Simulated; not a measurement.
# S12P4Tl4CdPt2Br2, r2SCAN: a self-consistent calculation at fixed positions

Program: an electronic-structure code (development build), plane waves with its own PAW datasets. The cell is a stack of two films. It was generated, and needn't be a real material.

## Input

Lengths are in Å, energies in eV and positions fractional. Keys for the starting density, mixing and convergence are left out.

```yaml
crystal:
  lattice:
    - [6.285318, -0.094675, 0.032553]
    - [-1.263439, 6.246384, -0.033545]
    - [0.080362, -0.070069, 16.206595]
  atoms:
    - { symbol: S, position: [0.250971, 0.504716, 0.119847] }
    - { symbol: S, position: [0.869011, 0.877127, 0.466774] }
    - { symbol: S, position: [0.632098, 0.89792, 0.112989] }
    - { symbol: S, position: [0.286313, 0.286189, 0.473221] }
    - { symbol: P, position: [0.344114, 0.806828, 0.057333] }
    - { symbol: P, position: [0.992708, 0.173356, 0.413044] }
    - { symbol: P, position: [0.5487, 0.602238, 0.171854] }
    - { symbol: P, position: [0.193355, 0.966387, 0.530379] }
    - { symbol: Tl, position: [0.500098, 0.126342, 0.297682] }
    - { symbol: Tl, position: [0.119528, 0.489328, 0.648973] }
    - { symbol: Tl, position: [0.027723, 0.635318, 0.29305] }
    - { symbol: Tl, position: [0.665746, 0.027457, 0.647883] }
    - { symbol: S, position: [0.186877, 0.980509, 0.10109] }
    - { symbol: S, position: [0.809459, 0.34156, 0.457142] }
    - { symbol: S, position: [0.998436, 0.166832, 0.285982] }
    - { symbol: S, position: [0.623079, 0.50895, 0.643496] }
    - { symbol: S, position: [0.701875, 0.439378, 0.127449] }
    - { symbol: S, position: [0.351705, 0.813946, 0.484172] }
    - { symbol: S, position: [0.533239, 0.626054, 0.30117] }
    - { symbol: S, position: [0.166297, 0.985824, 0.657085] }
    - { symbol: Cd, position: [0.522556, 0.309388, 0.792171] }
    - { symbol: Pt, position: [0.780049, 0.059604, 0.797891] }
    - { symbol: Pt, position: [0.267644, 0.556507, 0.797785] }
    - { symbol: Br, position: [0.75782, 0.518556, 0.919435] }
    - { symbol: Br, position: [0.293386, 0.072813, 0.910285] }
kpoints:
  mp_grid: { grid: [3, 3, 2], shift: [0.0, 0.0, 0.5] }
magnetization:
  spin_polarized: false
scf:
  occupations: { method: fermi_dirac }
  lower_state_search: "off"
hamiltonian:
  pseudopotentials: { kind: paw }
  xc: r2scan
basis:
  ecutwfc: 500
```

## Result

- Free energy: -98662.9381 eV per cell, -3946.5175 eV per atom (its zero depends on the PAW datasets)
- Energy extrapolated to zero smearing: -98662.7494 eV per cell
- Valence electrons: 214
- k-points at the start of the run: 9
- Spin: not polarised

Electrons near each atom are the smooth valence density's integral over a sphere (radii in Å: S 1.32, P 1.39, Tl 1.40, Cd 1.40, Pt 1.40, Br 1.40). The spheres may overlap, only waves up to 11 Å⁻¹ are summed, and the values aren't ionic charges.

| Atom | Electrons |
|---|---|
| S 1 | 5.58 |
| S 2 | 5.47 |
| S 3 | 5.67 |
| S 4 | 5.50 |
| P 5 | 5.68 |
| P 6 | 5.88 |
| P 7 | 6.28 |
| P 8 | 5.94 |
| Tl 9 | 11.17 |
| Tl 10 | 11.20 |
| Tl 11 | 11.18 |
| Tl 12 | 11.22 |
| S 13 | 5.71 |
| S 14 | 5.64 |
| S 15 | 5.40 |
| S 16 | 5.05 |
| S 17 | 5.86 |
| S 18 | 5.88 |
| S 19 | 5.36 |
| S 20 | 5.37 |
| Cd 21 | 18.91 |
| Pt 22 | 16.83 |
| Pt 23 | 16.79 |
| Br 24 | 5.97 |
| Br 25 | 5.97 |

Long-wave Fourier components of the smooth valence density, as its integral over the cell times exp(-iG·r), in electrons:

| h k l | d, Å | Re | Im |
|---|---|---|---|
| 0 0 1 | 16.206 | -12.3 | 26.7 |
| 0 0 2 | 8.103 | -47.6 | 7.44 |
| 0 1 0 | 6.226 | -3.35 | -16.9 |
| 1 0 0 | 6.142 | -18.9 | -3.98 |
| 0 1 -1 | 5.829 | -28.3 | 6.58 |
| 0 1 1 | 5.796 | 11.5 | 1.02 |
| 1 0 1 | 5.759 | -18.4 | -11.3 |
| 1 0 -1 | 5.728 | -13.4 | 12.3 |
| 0 0 3 | 5.402 | -16.1 | -19.8 |
| 0 1 -2 | 4.958 | -3.56 | 15.5 |
| 1 -1 0 | 4.928 | -15.9 | 4.97 |
| 0 1 2 | 4.917 | 31.1 | 13.8 |
| 1 0 2 | 4.914 | 11.3 | -8.75 |
| 1 0 -2 | 4.875 | 19.0 | -6.79 |

This state isn't known to be the ground state.
